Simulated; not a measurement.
# PtIn2, a composed functional: a self-consistent calculation at fixed positions

Program: an electronic-structure code (development build), plane waves with its own PAW datasets. The cell matches entry 9009697 of the Crystallography Open Database, at 0.985 times its volume per atom.

## Input

Lengths are in Å, energies in eV and positions fractional. Keys for the starting density, mixing and convergence are left out.

```yaml
crystal:
  lattice:
    - [0.0, 3.16636042, 3.16636042]
    - [3.16636042, 0.0, 3.16636042]
    - [3.16636042, 3.16636042, 0.0]
  atoms:
    - { symbol: Pt, position: [0.0, 0.0, 0.0] }
    - { symbol: In, position: [0.25, 0.25, 0.25] }
    - { symbol: In, position: [0.75, 0.75, 0.75] }
kpoints:
  mp_grid: { grid: [5, 5, 5], shift: [0.0, 0.0, 0.0] }
magnetization:
  spin_polarized: false
scf:
  occupations: { method: gaussian, width: 0.2452 }
hamiltonian:
  pseudopotentials: { kind: paw }
  xc:
    exchange: { pbe: { weight: 1.0, kappa: 0.694, mu: 0.1439 } }
    correlation: { pbe: 1.0 }
basis:
  ecutwfc: 420
```

## Result

- Free energy: -23467.2452 eV per cell, -7822.4151 eV per atom (its zero depends on the PAW datasets)
- Energy extrapolated to zero smearing: -23467.2215 eV per cell
- Valence electrons: 44
- k-points at the start of the run: 10
- Spin: not polarised

Electrons near each atom are the smooth valence density's integral over a sphere (radii in Å: Pt 1.40, In 1.40). The spheres may overlap, only waves up to 11 Å⁻¹ are summed, and the values aren't ionic charges.

| Atom | Electrons |
|---|---|
| Pt 1 | 17.15 |
| In 2 | 11.57 |
| In 3 | 11.57 |

Long-wave Fourier components of the smooth valence density, as its integral over the cell times exp(-iG·r), in electrons:

| h k l | d, Å | Re | Im |
|---|---|---|---|
| 0 0 1 | 3.656 | 12.7 | 0.00 |
| 0 1 0 | 3.656 | 12.7 | 0.00 |
| 1 0 0 | 3.656 | 12.7 | 0.00 |
| 1 1 1 | 3.656 | 12.7 | 0.00 |
| 0 1 1 | 3.166 | -4.35 | 0.00 |
| 1 0 1 | 3.166 | -4.35 | 0.00 |
| 1 1 0 | 3.166 | -4.35 | 0.00 |
| 0 1 -1 | 2.239 | 18.6 | 0.00 |
| 1 0 -1 | 2.239 | 18.6 | 0.00 |
| 1 1 2 | 2.239 | 18.6 | 0.00 |
| 1 2 1 | 2.239 | 18.6 | 0.00 |
| 1 -1 0 | 2.239 | 18.6 | 0.00 |
| 2 1 1 | 2.239 | 18.6 | 0.00 |
| 0 1 2 | 1.909 | 5.78 | 0.00 |

This state isn't known to be the ground state.
